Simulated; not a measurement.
# S2CuSc, a composed functional: a self-consistent calculation at fixed positions

Program: an electronic-structure code (development build), plane waves with its own PAW datasets. The cell is a crystal's, with a point defect. It was generated, and needn't be a real material.

## Input

Lengths are in Å, energies in eV and positions fractional. Keys for the starting density, mixing and convergence are left out.

```yaml
crystal:
  lattice:
    - [1.845238, 3.192135, 0.006236]
    - [-1.846721, 3.192992, 0.006305]
    - [-0.000112, 0.011827, 6.02796]
  atoms:
    - { symbol: S, position: [0.330384, 0.341687, 0.769273], spin: 0.0 }
    - { symbol: Cu, position: [0.678596, 0.652293, 0.256449], spin: 1.0 }
    - { symbol: S, position: [0.361837, 0.333883, 0.421033], spin: 0.0 }
    - { symbol: Sc, position: [0.990366, 0.021876, 0.977856], spin: 0.0 }
kpoints:
  mp_grid: { grid: [3, 3, 2], shift: [0, 0, 0] }
magnetization:
  spin_polarized: true
scf:
  occupations: { method: fermi_dirac }
hamiltonian:
  pseudopotentials: { kind: paw }
  xc:
    exchange: pbe
    correlation: pbe
    exx: { coeff: 0.379, omega: 0.175 }
basis:
  ecutwfc: 420
```

## Result

The hybrid ran on the mesh above. Its free energy and density were then corrected to a 6×6×3 mesh, by adding the change that a PBE run showed between the two meshes.

- Free energy: -10568.0476 eV per cell, -2642.0119 eV per atom (its zero depends on the PAW datasets)
- Valence electrons: 42
- k-points at the start of the run: 10
- Spin: collinear
- Total spin moment of the cell: about -0.1 μB

Electrons near each atom are the smooth valence density's integral over a sphere (radii in Å: S 1.32, Cu 1.40, Sc 1.40). The spheres may overlap, only waves up to 11 Å⁻¹ are summed, and the values aren't ionic charges. The spin moments are the program's own, from other spheres that don't overlap.

| Atom | Electrons | Spin moment, μB |
|---|---|---|
| S 1 | 5.65 | -0.01 |
| Cu 2 | 18.89 | -0.01 |
| S 3 | 5.54 | -0.01 |
| Sc 4 | 9.58 | -0.01 |

Long-wave Fourier components of the smooth valence density, as the integral over the cell of the density times exp(-iG·r), in electrons:

| h k l | d, Å | Re | Im |
|---|---|---|---|
| 0 0 1 | 6.028 | 4.75 | -13.9 |
| 0 1 0 | 3.197 | -5.22 | 6.58 |
| 1 0 0 | 3.196 | -3.26 | 9.32 |
| 1 1 0 | 3.192 | -3.13 | -8.49 |
| 0 0 2 | 3.014 | -9.64 | 5.89 |
| 0 1 1 | 2.826 | 19.6 | 8.59 |
| 1 1 1 | 2.826 | -6.80 | 5.41 |
| 1 0 1 | 2.826 | 21.1 | 7.76 |
| 0 1 -1 | 2.822 | -5.83 | -8.07 |
| 1 0 -1 | 2.821 | -6.78 | -5.44 |
| 1 1 -1 | 2.817 | 19.9 | -8.62 |
| 1 1 2 | 2.196 | 10.3 | 10.2 |
| 0 1 2 | 2.195 | 12.4 | -10.1 |
| 1 0 2 | 2.195 | 10.0 | -10.1 |

This state isn't known to be the ground state. The atoms' spin moments are those before the correction to the finer mesh.
